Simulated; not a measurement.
# ErCu2, r2SCAN +U: a self-consistent calculation at fixed positions

Program: an electronic-structure code (development build), plane waves with its own PAW datasets. The cell is a known structure type with other elements put in, at an estimated volume. It was generated, and needn't be a real material.

## Input

Lengths are in Å, energies in eV and positions fractional. Keys for the starting density, mixing and convergence are left out.

```yaml
crystal:
  lattice:
    - [0.0, 3.41764887, 0.0]
    - [3.41764887, 0.0, 0.0]
    - [1.70882444, 1.70882444, -4.26693624]
  atoms:
    - { symbol: Er, position: [0.0, 0.0, 0.0] }
    - { symbol: Cu, position: [0.333, 0.333, 0.334] }
    - { symbol: Cu, position: [0.667, 0.667, 0.666] }
kpoints:
  mp_grid: { grid: [6, 6, 4], shift: [0.5, 0.5, 0.0] }
magnetization:
  spin_polarized: true
scf:
  occupations: { method: fermi_dirac, width: 0.1144 }
hamiltonian:
  pseudopotentials: { kind: paw }
  xc: r2scan
  hubbard:
    projectors: all-electron-ortho-atomic
    sites:
      - { species: Cu, l: d, u_eff: 1.33 }
      - { species: Er, l: f, u_eff: 3.98 }
basis:
  ecutwfc: 500
```

## Result

- Free energy: -25362.0903 eV per cell, -8454.0301 eV per atom (its zero depends on the PAW datasets)
- Energy extrapolated to zero smearing: -25362.0711 eV per cell
- Valence electrons: 60
- k-points at the start of the run: 72 (the crystal's symmetry wasn't imposed)
- Spin: collinear
- Total spin moment of the cell: about 3.1 μB

Electrons near each atom are the smooth valence density's integral over a sphere (radii in Å: Er 1.40, Cu 1.40). The spheres may overlap, only waves up to 11 Å⁻¹ are summed, and the values aren't ionic charges. The spin moments are the program's own, from other spheres that don't overlap.

| Atom | Electrons | Spin moment, μB |
|---|---|---|
| Er 1 | 19.93 | 3.03 |
| Cu 2 | 18.53 | -0.01 |
| Cu 3 | 18.53 | -0.01 |

Long-wave Fourier components of the smooth valence density, as the integral over the cell of the density times exp(-iG·r), in electrons:

| h k l | d, Å | Re | Im |
|---|---|---|---|
| 0 0 1 | 4.267 | 0.68 | 0.00 |
| 0 1 1 | 3.173 | -0.10 | 0.00 |
| 1 0 1 | 3.173 | -0.10 | 0.00 |
| 0 1 0 | 3.173 | -0.10 | 0.00 |
| 1 0 0 | 3.173 | -0.10 | 0.00 |
| 1 1 1 | 2.417 | 38.1 | 0.00 |
| 1 -1 0 | 2.417 | 38.1 | 0.00 |
| 0 1 2 | 2.186 | 35.4 | 0.00 |
| 1 0 2 | 2.186 | 35.4 | 0.00 |
| 0 1 -1 | 2.186 | 35.4 | 0.00 |
| 1 0 -1 | 2.186 | 35.4 | 0.00 |
| 0 0 2 | 2.134 | -0.95 | 0.00 |
| 1 1 2 | 2.103 | -1.11 | 0.00 |
| 1 -1 1 | 2.103 | -1.11 | 0.00 |

This state isn't known to be the ground state. An open f shell has many self-consistent states, and a run often ends in a higher one.
